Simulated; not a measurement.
# PtRb2I6, a composed functional: a self-consistent calculation at fixed positions

Program: an electronic-structure code (development build), plane waves with its own PAW datasets. The cell is a known structure type with other elements put in, then strained and with its atoms displaced. It was generated, and needn't be a real material.

## Input

Lengths are in Å, energies in eV and positions fractional. Keys for the starting density, mixing and convergence are left out.

```yaml
crystal:
  lattice:
    - [-4.577545, 4.424159, 4.747137]
    - [4.289018, -4.462359, 4.503664]
    - [4.293021, 4.177834, -4.784291]
  atoms:
    - { symbol: Pt, position: [0.997157, 0.009762, 0.008878] }
    - { symbol: Rb, position: [0.726312, 0.243931, 0.482279] }
    - { symbol: Rb, position: [0.269314, 0.765612, 0.511612] }
    - { symbol: I, position: [0.823144, 0.835211, 0.605333] }
    - { symbol: I, position: [0.817009, 0.19941, 0.991859] }
    - { symbol: I, position: [0.191353, 0.19821, 0.411743] }
    - { symbol: I, position: [0.175535, 0.759374, 0.002006] }
    - { symbol: I, position: [0.679683, 0.646401, 0.030631] }
    - { symbol: I, position: [0.333491, 0.369526, 0.011448] }
kpoints:
  mp_grid: { grid: [3, 3, 3], shift: [0.5, 0.5, 0.5] }
magnetization:
  spin_polarized: false
scf:
  occupations: { method: fermi_dirac }
  lower_state_search: "off"
hamiltonian:
  pseudopotentials: { kind: paw }
  xc: { exchange: { b88: 0.57, pbe: 0.43 }, correlation: lyp }
basis:
  ecutwfc: 420
```

## Result

- Free energy: -64211.6747 eV per cell, -7134.6305 eV per atom (its zero depends on the PAW datasets)
- Energy extrapolated to zero smearing: -64211.6565 eV per cell
- Valence electrons: 138
- k-points at the start of the run: 14
- Spin: not polarised

Electrons near each atom are the smooth valence density's integral over a sphere (radii in Å: Pt 1.40, Rb 1.40, I 1.40). The spheres may overlap, only waves up to 11 Å⁻¹ are summed, and the values aren't ionic charges.

| Atom | Electrons |
|---|---|
| Pt 1 | 17.54 |
| Rb 2 | 7.43 |
| Rb 3 | 7.44 |
| I 4 | 15.30 |
| I 5 | 15.36 |
| I 6 | 15.31 |
| I 7 | 15.16 |
| I 8 | 15.04 |
| I 9 | 15.04 |

Long-wave Fourier components of the smooth valence density, as the integral over the cell of the density times exp(-iG·r), in electrons:

| h k l | d, Å | Re | Im |
|---|---|---|---|
| 1 0 -1 | 6.488 | 20.7 | -0.14 |
| 0 1 -1 | 6.326 | 5.66 | -1.51 |
| 1 -1 0 | 6.273 | 36.3 | 5.17 |
| 1 0 0 | 6.253 | 24.8 | 0.56 |
| 0 1 0 | 6.084 | 15.4 | -0.59 |
| 0 0 1 | 5.869 | 35.6 | -3.11 |
| 1 1 -1 | 4.618 | 44.7 | 1.16 |
| 1 -1 1 | 4.294 | 7.03 | -0.28 |
| 1 -1 -1 | 4.277 | 9.34 | 5.83 |
| 2 0 -1 | 3.789 | 19.7 | -0.62 |
| 1 1 -2 | 3.724 | 17.2 | 2.75 |
| 2 -1 -1 | 3.692 | -12.3 | 3.64 |
| 2 -1 0 | 3.652 | -3.17 | 3.37 |
| 0 2 -1 | 3.652 | 21.2 | -10.5 |

This state isn't known to be the ground state.
